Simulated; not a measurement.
# Ta2S4Pb2, a composed functional: a self-consistent calculation at fixed positions

Program: an electronic-structure code (development build), plane waves with its own PAW datasets. The cell is a known structure type with other elements put in, at an estimated volume. It was generated, and needn't be a real material.

## Input

Lengths are in Å, energies in eV and positions fractional. Keys for the starting density, mixing and convergence are left out.

```yaml
crystal:
  lattice:
    - [1.679579, 2.909114, 0.0]
    - [-1.679579, 2.909114, 0.0]
    - [0.0, 0.0, 17.722665]
  atoms:
    - { symbol: Ta, position: [0.3333, 0.3334, 0.25] }
    - { symbol: Ta, position: [0.6666, 0.6667, 0.75] }
    - { symbol: S, position: [0.0, 0.0, 0.16] }
    - { symbol: S, position: [0.0, 0.0, 0.66] }
    - { symbol: S, position: [0.0, 0.0, 0.34] }
    - { symbol: S, position: [0.0, 0.0, 0.84] }
    - { symbol: Pb, position: [0.0, 0.0, 0.0] }
    - { symbol: Pb, position: [0.0, 0.0, 0.5] }
kpoints:
  mp_grid: { grid: [4, 4, 1], shift: [0, 0, 0] }
magnetization:
  spin_polarized: false
scf:
  occupations: { method: fermi_dirac }
hamiltonian:
  pseudopotentials: { kind: paw }
  xc:
    exchange: pbe
    correlation: pbe
    exx: { coeff: 0.224, omega: 0.281 }
basis:
  ecutwfc: 420
```

## Result

The hybrid ran on the mesh above. Its free energy and density were then corrected to a 6×6×1 mesh, by adding the change that a PBE run showed between the two meshes.

- Free energy: -47302.1993 eV per cell, -5912.7749 eV per atom (its zero depends on the PAW datasets)
- Valence electrons: 78
- k-points at the start of the run: 7
- Spin: not polarised

Electrons near each atom are the smooth valence density's integral over a sphere (radii in Å: Ta 1.40, S 1.32, Pb 1.40). The spheres may overlap, only waves up to 11 Å⁻¹ are summed, and the values aren't ionic charges.

| Atom | Electrons |
|---|---|
| Ta 1 | 11.19 |
| Ta 2 | 11.19 |
| S 3 | 5.50 |
| S 4 | 5.50 |
| S 5 | 5.50 |
| S 6 | 5.50 |
| Pb 7 | 11.96 |
| Pb 8 | 11.96 |

Long-wave Fourier components of the smooth valence density, as its integral over the cell times exp(-iG·r), in electrons:

| h k l | d, Å | Re | Im |
|---|---|---|---|
| 0 0 2 | 8.861 | -7.42 | 0.00 |
| 0 0 4 | 4.431 | 28.1 | 0.00 |
| 0 0 6 | 2.954 | 12.2 | 0.00 |
| 0 1 0 | 2.909 | 18.0 | 0.00 |
| 1 0 0 | 2.909 | 18.0 | 0.00 |
| 1 1 0 | 2.909 | 18.0 | 0.00 |
| 0 1 1 | 2.871 | -10.6 | 0.00 |
| 0 1 -1 | 2.871 | 10.6 | 0.00 |
| 1 0 1 | 2.871 | -10.6 | 0.00 |
| 1 0 -1 | 2.871 | 10.6 | 0.00 |
| 1 1 1 | 2.871 | 10.6 | 0.00 |
| 1 1 -1 | 2.871 | -10.6 | 0.00 |
| 0 1 2 | 2.764 | 15.6 | 0.00 |
| 0 1 -2 | 2.764 | 15.6 | 0.00 |

This state isn't known to be the ground state.
